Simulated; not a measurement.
# Co3S2Sn2, r2SCAN: a self-consistent calculation at fixed positions

Program: an electronic-structure code (development build), plane waves with its own PAW datasets. The cell is a slab in vacuum. It was generated, and needn't be a real material.

## Input

Lengths are in Å, energies in eV and positions fractional. Keys for the starting density, mixing and convergence are left out.

```yaml
crystal:
  lattice:
    - [5.250265, 0.0, 0.0]
    - [-0.097691, 5.27956, 0.0]
    - [0.0, 0.0, 19.13113621]
  atoms:
    - { symbol: Co, position: [0.170348, 0.616278, 0.55569811] }
    - { symbol: Co, position: [0.395827, 0.357475, 0.45931018] }
    - { symbol: Co, position: [0.383426, 0.872814, 0.45337609] }
    - { symbol: S, position: [0.694271, 0.126285, 0.46878587] }
    - { symbol: S, position: [0.052319, 0.577729, 0.44430189] }
    - { symbol: Sn, position: [0.106555, 0.141013, 0.55334022] }
    - { symbol: Sn, position: [0.599033, 0.623203, 0.5486478] }
kpoints:
  mp_grid: { grid: [4, 4, 1], shift: [0.0, 0.5, 0.0] }
magnetization:
  spin_polarized: false
scf:
  occupations: { method: fermi_dirac, width: 0.0483 }
  lower_state_search: "off"
hamiltonian:
  pseudopotentials: { kind: paw }
  xc: r2scan
efield:
  axis: 3
  dipole_correction: true
  amplitude: -0.29
basis:
  ecutwfc: 500
```

## Result

- Free energy: -29280.3576 eV per cell, -4182.9082 eV per atom (its zero depends on the PAW datasets)
- Energy extrapolated to zero smearing: -29280.3299 eV per cell
- Valence electrons: 91
- k-points at the start of the run: 8
- Spin: not polarised

Electrons near each atom are the smooth valence density's integral over a sphere (radii in Å: Co 1.39, S 1.32, Sn 1.40). The spheres may overlap, only waves up to 11 Å⁻¹ are summed, and the values aren't ionic charges.

| Atom | Electrons |
|---|---|
| Co 1 | 16.92 |
| Co 2 | 17.27 |
| Co 3 | 16.86 |
| S 4 | 5.65 |
| S 5 | 5.41 |
| Sn 6 | 12.21 |
| Sn 7 | 12.40 |

Long-wave Fourier components of the smooth valence density, as its integral over the cell times exp(-iG·r), in electrons:

| h k l | d, Å | Re | Im |
|---|---|---|---|
| 0 0 1 | 19.131 | -85.7 | 2.20 |
| 0 0 2 | 9.566 | 70.8 | -3.49 |
| 0 0 3 | 6.377 | -49.8 | 3.37 |
| 0 1 0 | 5.280 | -12.1 | 7.28 |
| 1 0 0 | 5.249 | -13.6 | -30.5 |
| 0 1 1 | 5.089 | 8.54 | -10.5 |
| 0 1 -1 | 5.089 | 14.0 | -2.73 |
| 1 0 1 | 5.062 | 13.4 | 36.4 |
| 1 0 -1 | 5.062 | 13.4 | 20.9 |
| 0 0 4 | 4.783 | 26.3 | -1.86 |
| 0 1 2 | 4.622 | -3.81 | 12.0 |
| 0 1 -2 | 4.622 | -14.2 | -2.51 |
| 1 0 2 | 4.602 | -12.6 | -38.1 |
| 1 0 -2 | 4.602 | -13.1 | -9.07 |

This state isn't known to be the ground state.
